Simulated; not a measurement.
# O8Ga4Li4, PBE: a self-consistent calculation at fixed positions

Program: an electronic-structure code (development build), plane waves with its own PAW datasets. The cell is strained, with displaced atoms. It was generated, and needn't be a real material.

## Input

Lengths are in Å, energies in eV and positions fractional. Keys for the starting density, mixing and convergence are left out.

```yaml
crystal:
  lattice:
    - [5.637574, 0.080051, -0.030548]
    - [-2.74946, 4.801315, 0.151806]
    - [1.39565, 0.957465, 4.834218]
  atoms:
    - { symbol: O, position: [0.246008, 0.315868, 0.725717] }
    - { symbol: O, position: [0.294055, 0.828249, 0.776781] }
    - { symbol: O, position: [0.759223, 0.37754, 0.715812] }
    - { symbol: O, position: [0.794538, 0.903497, 0.699039] }
    - { symbol: O, position: [0.2739, 0.098581, 0.229835] }
    - { symbol: O, position: [0.252586, 0.707414, 0.253789] }
    - { symbol: O, position: [0.718751, 0.121019, 0.310758] }
    - { symbol: O, position: [0.765159, 0.628055, 0.268167] }
    - { symbol: Ga, position: [0.959065, 0.247574, 0.555587] }
    - { symbol: Ga, position: [0.029971, 0.783647, 0.506009] }
    - { symbol: Ga, position: [0.449041, 0.228735, 0.521846] }
    - { symbol: Ga, position: [0.476877, 0.728325, 0.474338] }
    - { symbol: Li, position: [0.967152, 0.977645, 0.052807] }
    - { symbol: Li, position: [0.924877, 0.46883, 0.973774] }
    - { symbol: Li, position: [0.467439, 0.007871, 0.002432] }
    - { symbol: Li, position: [0.479498, 0.488103, 0.047326] }
kpoints:
  mp_grid: { grid: [4, 4, 4], shift: [0.0, 0.0, 0.5] }
magnetization:
  spin_polarized: false
scf:
  occupations: { method: fermi_dirac }
  lower_state_search: "off"
hamiltonian:
  pseudopotentials: { kind: paw }
  xc: pbe
basis:
  ecutwfc: 420
```

## Result

- Free energy: -20492.8902 eV per cell, -1280.8056 eV per atom (its zero depends on the PAW datasets)
- Energy extrapolated to zero smearing: -20492.8902 eV per cell
- Valence electrons: 112
- k-points at the start of the run: 32
- Spin: not polarised

Electrons near each atom are the smooth valence density's integral over a sphere (radii in Å: O 0.95, Ga 1.40, Li 1.40). The spheres may overlap, only waves up to 11 Å⁻¹ are summed, and the values aren't ionic charges.

| Atom | Electrons |
|---|---|
| O 1 | 5.95 |
| O 2 | 5.75 |
| O 3 | 5.94 |
| O 4 | 5.92 |
| O 5 | 5.86 |
| O 6 | 5.85 |
| O 7 | 5.82 |
| O 8 | 5.79 |
| Ga 9 | 14.22 |
| Ga 10 | 13.88 |
| Ga 11 | 13.89 |
| Ga 12 | 13.30 |
| Li 13 | 3.89 |
| Li 14 | 4.02 |
| Li 15 | 5.78 |
| Li 16 | 3.35 |

Long-wave Fourier components of the smooth valence density, as the integral over the cell of the density times exp(-iG·r), in electrons:

| h k l | d, Å | Re | Im |
|---|---|---|---|
| 0 0 1 | 4.813 | -38.3 | 2.57 |
| 1 -1 0 | 4.773 | -4.22 | -4.55 |
| 0 1 0 | 4.726 | 6.63 | 0.80 |
| 1 0 0 | 4.641 | -1.10 | -3.54 |
| 1 0 1 | 4.107 | -1.46 | 5.18 |
| 0 1 1 | 3.813 | 6.88 | -0.86 |
| 1 -1 1 | 3.629 | -4.89 | -1.52 |
| 1 -1 -1 | 3.191 | 4.21 | -2.69 |
| 0 1 -1 | 3.056 | -10.6 | 2.52 |
| 1 0 -1 | 2.888 | 0.31 | -5.96 |
| 1 -2 0 | 2.763 | 0.63 | 2.53 |
| 1 1 1 | 2.750 | -4.09 | -3.52 |
| 2 -1 0 | 2.713 | -5.87 | 0.18 |
| 2 -1 1 | 2.696 | 4.08 | 5.25 |

This state isn't known to be the ground state.
